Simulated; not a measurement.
# Se2Cd4Cl4O6, PBE: a self-consistent calculation at fixed positions

Program: an electronic-structure code (development build), plane waves with its own PAW datasets. The cell is a known structure type with other elements put in, then strained and with its atoms displaced. It was generated, and needn't be a real material.

## Input

Lengths are in Å, energies in eV and positions fractional. Keys for the starting density, mixing and convergence are left out.

```yaml
crystal:
  lattice:
    - [6.143449, -0.097425, 0.175074]
    - [0.701389, 6.577745, 0.018783]
    - [2.941424, 2.626676, 7.310673]
  atoms:
    - { symbol: Se, position: [0.211299, 0.234076, 0.771515] }
    - { symbol: Se, position: [0.777807, 0.770186, 0.239209] }
    - { symbol: Cd, position: [0.712383, 0.566811, 0.733062] }
    - { symbol: Cd, position: [0.276676, 0.447792, 0.265429] }
    - { symbol: Cd, position: [0.281948, 0.82249, 0.530652] }
    - { symbol: Cd, position: [0.727076, 0.17924, 0.461608] }
    - { symbol: Cl, position: [0.157999, 0.070857, 0.248042] }
    - { symbol: Cl, position: [0.856282, 0.919646, 0.756678] }
    - { symbol: Cl, position: [0.699373, 0.310449, 0.086835] }
    - { symbol: Cl, position: [0.299382, 0.693711, 0.907842] }
    - { symbol: O, position: [0.503817, 0.33331, 0.710151] }
    - { symbol: O, position: [0.475495, 0.648175, 0.299763] }
    - { symbol: O, position: [0.330424, 0.160566, 0.536101] }
    - { symbol: O, position: [0.666476, 0.82964, 0.466984] }
    - { symbol: O, position: [0.095662, 0.513799, 0.643915] }
    - { symbol: O, position: [0.901659, 0.48885, 0.360291] }
kpoints:
  mp_grid: { grid: [3, 3, 3], shift: [0.0, 0.0, 0.5] }
magnetization:
  spin_polarized: false
scf:
  occupations: { method: fermi_dirac }
  lower_state_search: "off"
hamiltonian:
  pseudopotentials: { kind: paw }
  xc: pbe
basis:
  ecutwfc: 420
```

## Result

- Free energy: -51676.7789 eV per cell, -3229.7987 eV per atom (its zero depends on the PAW datasets)
- Energy extrapolated to zero smearing: -51676.7789 eV per cell
- Valence electrons: 176
- k-points at the start of the run: 14
- Spin: not polarised

Electrons near each atom are the smooth valence density's integral over a sphere (radii in Å: Se 1.40, Cd 1.40, Cl 1.28, O 0.95). The spheres may overlap, only waves up to 11 Å⁻¹ are summed, and the values aren't ionic charges.

| Atom | Electrons |
|---|---|
| Se 1 | 15.13 |
| Se 2 | 15.01 |
| Cd 3 | 18.63 |
| Cd 4 | 18.72 |
| Cd 5 | 18.70 |
| Cd 6 | 18.63 |
| Cl 7 | 6.20 |
| Cl 8 | 6.20 |
| Cl 9 | 6.19 |
| Cl 10 | 6.20 |
| O 11 | 5.63 |
| O 12 | 5.60 |
| O 13 | 5.54 |
| O 14 | 5.59 |
| O 15 | 5.57 |
| O 16 | 5.58 |

Long-wave Fourier components of the smooth valence density, as its integral over the cell times exp(-iG·r), in electrons:

| h k l | d, Å | Re | Im |
|---|---|---|---|
| 0 0 1 | 7.224 | -47.2 | -0.48 |
| 0 1 0 | 6.178 | -19.9 | 1.66 |
| 0 1 1 | 5.793 | -4.47 | -1.33 |
| 1 0 0 | 5.694 | -11.6 | -0.93 |
| 1 0 1 | 5.577 | 9.73 | -0.59 |
| 1 1 1 | 4.685 | 15.3 | -0.33 |
| 1 -1 0 | 4.293 | 13.9 | 2.26 |
| 1 1 0 | 4.089 | -3.97 | -1.04 |
| 0 1 -1 | 4.052 | -16.9 | -1.70 |
| 1 0 -1 | 3.839 | 3.65 | -0.48 |
| 1 1 2 | 3.790 | 37.1 | -1.18 |
| 1 -1 1 | 3.749 | 46.6 | 2.05 |
| 0 1 2 | 3.734 | 42.0 | -0.55 |
| 1 0 2 | 3.733 | -11.2 | 1.04 |

This state isn't known to be the ground state.
